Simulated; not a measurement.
# PtK2Cl6, r2SCAN: a self-consistent calculation at fixed positions

Program: an electronic-structure code (development build), plane waves with its own PAW datasets. The cell matches entry 2105522 of the Crystallography Open Database, at 1.011 times its volume per atom.

## Input

Lengths are in Å, energies in eV and positions fractional. Keys for the starting density, mixing and convergence are left out.

```yaml
crystal:
  lattice:
    - [0.0, 4.85036363, 4.85036363]
    - [4.85036363, 0.0, 4.85036363]
    - [4.85036363, 4.85036363, 0.0]
  atoms:
    - { symbol: Pt, position: [0.0, 0.0, 0.0] }
    - { symbol: K, position: [0.25, 0.25, 0.25] }
    - { symbol: K, position: [0.75, 0.75, 0.75] }
    - { symbol: Cl, position: [0.7604, 0.2396, 0.2396] }
    - { symbol: Cl, position: [0.2396, 0.7604, 0.2396] }
    - { symbol: Cl, position: [0.2396, 0.7604, 0.7604] }
    - { symbol: Cl, position: [0.7604, 0.2396, 0.7604] }
    - { symbol: Cl, position: [0.2396, 0.2396, 0.7604] }
    - { symbol: Cl, position: [0.7604, 0.7604, 0.2396] }
kpoints:
  mp_grid: { grid: [3, 3, 3], shift: [0.0, 0.0, 0.0] }
magnetization:
  spin_polarized: false
scf:
  occupations: { method: fermi_dirac }
  lower_state_search: "off"
hamiltonian:
  pseudopotentials: { kind: paw }
  xc: r2scan
basis:
  ecutwfc: 500
```

## Result

- Free energy: -22135.9807 eV per cell, -2459.5534 eV per atom (its zero depends on the PAW datasets)
- Energy extrapolated to zero smearing: -22135.9807 eV per cell
- Valence electrons: 78
- k-points at the start of the run: 4
- Spin: not polarised

Electrons near each atom are the smooth valence density's integral over a sphere (radii in Å: Pt 1.40, K 1.40, Cl 1.28). The spheres may overlap, only waves up to 11 Å⁻¹ are summed, and the values aren't ionic charges.

| Atom | Electrons |
|---|---|
| Pt 1 | 17.18 |
| K 2 | 7.79 |
| K 3 | 7.79 |
| Cl 4 | 6.25 |
| Cl 5 | 6.25 |
| Cl 6 | 6.25 |
| Cl 7 | 6.25 |
| Cl 8 | 6.25 |
| Cl 9 | 6.25 |

Long-wave Fourier components of the smooth valence density, as its integral over the cell times exp(-iG·r), in electrons:

| h k l | d, Å | Re | Im |
|---|---|---|---|
| 0 0 1 | 5.601 | 17.5 | 0.00 |
| 0 1 0 | 5.601 | 17.5 | 0.00 |
| 1 0 0 | 5.601 | 17.5 | 0.00 |
| 1 1 1 | 5.601 | 17.5 | 0.00 |
| 0 1 1 | 4.850 | 11.5 | 0.00 |
| 1 0 1 | 4.850 | 11.5 | 0.00 |
| 1 1 0 | 4.850 | 11.5 | 0.00 |
| 0 1 -1 | 3.430 | 14.8 | 0.00 |
| 1 0 -1 | 3.430 | 14.8 | 0.00 |
| 1 1 2 | 3.430 | 14.8 | 0.00 |
| 1 -1 0 | 3.430 | 14.8 | 0.00 |
| 1 2 1 | 3.430 | 14.8 | 0.00 |
| 2 1 1 | 3.430 | 14.8 | 0.00 |
| 0 1 2 | 2.925 | 10.0 | 0.00 |

This state isn't known to be the ground state.
